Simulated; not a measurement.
# Ni4Er4Se4, r2SCAN +U: a self-consistent calculation at fixed positions

Program: an electronic-structure code (development build), plane waves with its own PAW datasets. The cell is a known structure type with other elements put in, at an estimated volume. It was generated, and needn't be a real material.

## Input

Lengths are in Å, energies in eV and positions fractional. Keys for the starting density, mixing and convergence are left out.

```yaml
crystal:
  lattice:
    - [6.037022, 0.0, 0.0]
    - [0.0, 6.037022, 0.0]
    - [0.0, 0.0, 6.037022]
  atoms:
    - { symbol: Ni, position: [0.0001, 0.0001, 0.0001] }
    - { symbol: Ni, position: [0.4999, 0.9999, 0.5001] }
    - { symbol: Ni, position: [0.5001, 0.4999, 0.9999] }
    - { symbol: Ni, position: [0.9999, 0.5001, 0.4999] }
    - { symbol: Er, position: [0.6208, 0.6208, 0.6208] }
    - { symbol: Er, position: [0.8792, 0.3792, 0.1208] }
    - { symbol: Er, position: [0.1208, 0.8792, 0.3792] }
    - { symbol: Er, position: [0.3792, 0.1208, 0.8792] }
    - { symbol: Se, position: [0.3789, 0.3789, 0.3789] }
    - { symbol: Se, position: [0.1211, 0.6211, 0.8789] }
    - { symbol: Se, position: [0.8789, 0.1211, 0.6211] }
    - { symbol: Se, position: [0.6211, 0.8789, 0.1211] }
kpoints:
  mp_grid: { grid: [3, 3, 3], shift: [0.0, 0.0, 0.0] }
magnetization:
  spin_polarized: false
scf:
  occupations: { method: fermi_dirac }
hamiltonian:
  pseudopotentials: { kind: paw }
  xc: r2scan
  hubbard:
    projectors: all-electron-ortho-atomic
    sites:
      - { species: Er, l: f, u: 3.99, j: 0.94 }
      - { species: Ni, l: d, u: 4.23, j: 0.49 }
basis:
  ecutwfc: 500
```

## Result

- Free energy: -93673.2093 eV per cell, -7806.1008 eV per atom (its zero depends on the PAW datasets)
- Energy extrapolated to zero smearing: -93672.9822 eV per cell
- Valence electrons: 224
- k-points at the start of the run: 14 (the crystal's symmetry wasn't imposed)
- Spin: not polarised

Electrons near each atom are the smooth valence density's integral over a sphere (radii in Å: Ni 1.38, Er 1.40, Se 1.40). The spheres may overlap, only waves up to 11 Å⁻¹ are summed, and the values aren't ionic charges.

| Atom | Electrons |
|---|---|
| Ni 1 | 17.98 |
| Ni 2 | 17.98 |
| Ni 3 | 17.98 |
| Ni 4 | 17.98 |
| Er 5 | 20.31 |
| Er 6 | 20.31 |
| Er 7 | 20.31 |
| Er 8 | 20.31 |
| Se 9 | 15.29 |
| Se 10 | 15.29 |
| Se 11 | 15.29 |
| Se 12 | 15.29 |

Eigenvalues of the Hubbard occupation matrices (for one spin):

- Ni 1 3d: 0.91 0.91 0.91 0.92 0.92
- Ni 2 3d: 0.91 0.91 0.91 0.92 0.92
- Ni 3 3d: 0.91 0.91 0.91 0.92 0.92
- Ni 4 3d: 0.91 0.91 0.91 0.92 0.92
- Er 5 4f: 0.03 0.84 0.98 0.98 1.00 1.00 1.00
- Er 6 4f: 0.03 0.84 0.98 0.98 1.00 1.00 1.00
- Er 7 4f: 0.03 0.84 0.98 0.98 1.00 1.00 1.00
- Er 8 4f: 0.03 0.84 0.98 0.98 1.00 1.00 1.00

Long-wave Fourier components of the smooth valence density, as its integral over the cell times exp(-iG·r), in electrons:

| h k l | d, Å | Re | Im |
|---|---|---|---|
| 0 1 1 | 4.269 | 0.00 | -8.93 |
| 0 1 -1 | 4.269 | 0.00 | -8.93 |
| 1 0 1 | 4.269 | 0.00 | -8.93 |
| 1 0 -1 | 4.269 | 0.00 | 8.93 |
| 1 1 0 | 4.269 | 0.00 | -8.93 |
| 1 -1 0 | 4.269 | 0.00 | -8.93 |
| 1 1 1 | 3.486 | 16.2 | -5.02 |
| 1 1 -1 | 3.486 | 16.2 | 5.02 |
| 1 -1 1 | 3.486 | 16.2 | 5.02 |
| 1 -1 -1 | 3.486 | 16.2 | -5.02 |
| 0 0 2 | 3.018 | 60.7 | 0.00 |
| 0 2 0 | 3.018 | 60.7 | 0.00 |
| 2 0 0 | 3.018 | 60.7 | 0.00 |
| 0 1 2 | 2.700 | 0.00 | 9.65 |

This state isn't known to be the ground state.
